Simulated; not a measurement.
# Rb4Mn2Na2O8, PBE: a self-consistent calculation at fixed positions

Program: an electronic-structure code (development build), plane waves with its own PAW datasets. The cell is strained, with displaced atoms. It was generated, and needn't be a real material.

## Input

Lengths are in Å, energies in eV and positions fractional. Keys for the starting density, mixing and convergence are left out.

```yaml
crystal:
  lattice:
    - [5.67987, 0.007389, -0.039766]
    - [0.007482, 5.786036, -0.016562]
    - [-0.349562, -0.02238, 7.687986]
  atoms:
    - { symbol: Rb, position: [0.296033, 0.253508, 0.499422] }
    - { symbol: Rb, position: [0.701437, 0.750821, 0.503068] }
    - { symbol: Rb, position: [0.841751, 0.248148, 0.826162] }
    - { symbol: Rb, position: [0.14081, 0.757993, 0.167141] }
    - { symbol: Mn, position: [0.776292, 0.25023, 0.253352] }
    - { symbol: Mn, position: [0.208401, 0.758653, 0.750583] }
    - { symbol: Na, position: [0.368916, 0.254691, 0.022105] }
    - { symbol: Na, position: [0.630181, 0.748031, 0.98382] }
    - { symbol: O, position: [0.784993, 0.25025, 0.456904] }
    - { symbol: O, position: [0.205592, 0.746512, 0.536411] }
    - { symbol: O, position: [0.052476, 0.242172, 0.183035] }
    - { symbol: O, position: [0.940756, 0.746594, 0.815019] }
    - { symbol: O, position: [0.639054, 0.031117, 0.187447] }
    - { symbol: O, position: [0.365523, 0.525903, 0.817246] }
    - { symbol: O, position: [0.354089, 0.981108, 0.829563] }
    - { symbol: O, position: [0.644748, 0.480528, 0.182237] }
kpoints:
  mp_grid: { grid: [3, 3, 3], shift: [0.5, 0.0, 0.0] }
magnetization:
  spin_polarized: false
scf:
  occupations: { method: fermi_dirac }
  lower_state_search: "off"
hamiltonian:
  pseudopotentials: { kind: paw }
  xc: pbe
basis:
  ecutwfc: 420
```

## Result

- Free energy: -28384.2788 eV per cell, -1774.0174 eV per atom (its zero depends on the PAW datasets)
- Energy extrapolated to zero smearing: -28384.0377 eV per cell
- Valence electrons: 132
- k-points at the start of the run: 14
- Spin: not polarised

Electrons near each atom are the smooth valence density's integral over a sphere (radii in Å: Rb 1.40, Mn 1.40, Na 1.40, O 0.95). The spheres may overlap, only waves up to 11 Å⁻¹ are summed, and the values aren't ionic charges.

| Atom | Electrons |
|---|---|
| Rb 1 | 7.51 |
| Rb 2 | 7.52 |
| Rb 3 | 7.49 |
| Rb 4 | 7.49 |
| Mn 5 | 18.86 |
| Mn 6 | 18.11 |
| Na 7 | 8.63 |
| Na 8 | 8.61 |
| O 9 | 5.83 |
| O 10 | 5.72 |
| O 11 | 5.72 |
| O 12 | 5.78 |
| O 13 | 5.86 |
| O 14 | 5.71 |
| O 15 | 5.77 |
| O 16 | 5.79 |

Long-wave Fourier components of the smooth valence density, as its integral over the cell times exp(-iG·r), in electrons:

| h k l | d, Å | Re | Im |
|---|---|---|---|
| 0 0 1 | 7.685 | 11.6 | -0.47 |
| 0 1 0 | 5.786 | 0.62 | -0.20 |
| 1 0 0 | 5.672 | -2.17 | 0.95 |
| 1 0 -1 | 4.683 | -36.0 | -1.50 |
| 0 1 -1 | 4.635 | 31.9 | 0.46 |
| 0 1 1 | 4.610 | -31.1 | 0.36 |
| 1 0 1 | 4.454 | 20.6 | 0.32 |
| 1 1 0 | 4.055 | 20.2 | 0.78 |
| 1 -1 0 | 4.046 | -18.4 | -2.82 |
| 0 0 2 | 3.843 | -15.0 | 0.60 |
| 1 1 -1 | 3.650 | -0.78 | -0.70 |
| 1 -1 -1 | 3.630 | 0.83 | -1.34 |
| 1 -1 1 | 3.532 | 13.2 | -0.32 |
| 1 1 1 | 3.527 | -12.0 | -0.91 |

This state isn't known to be the ground state.
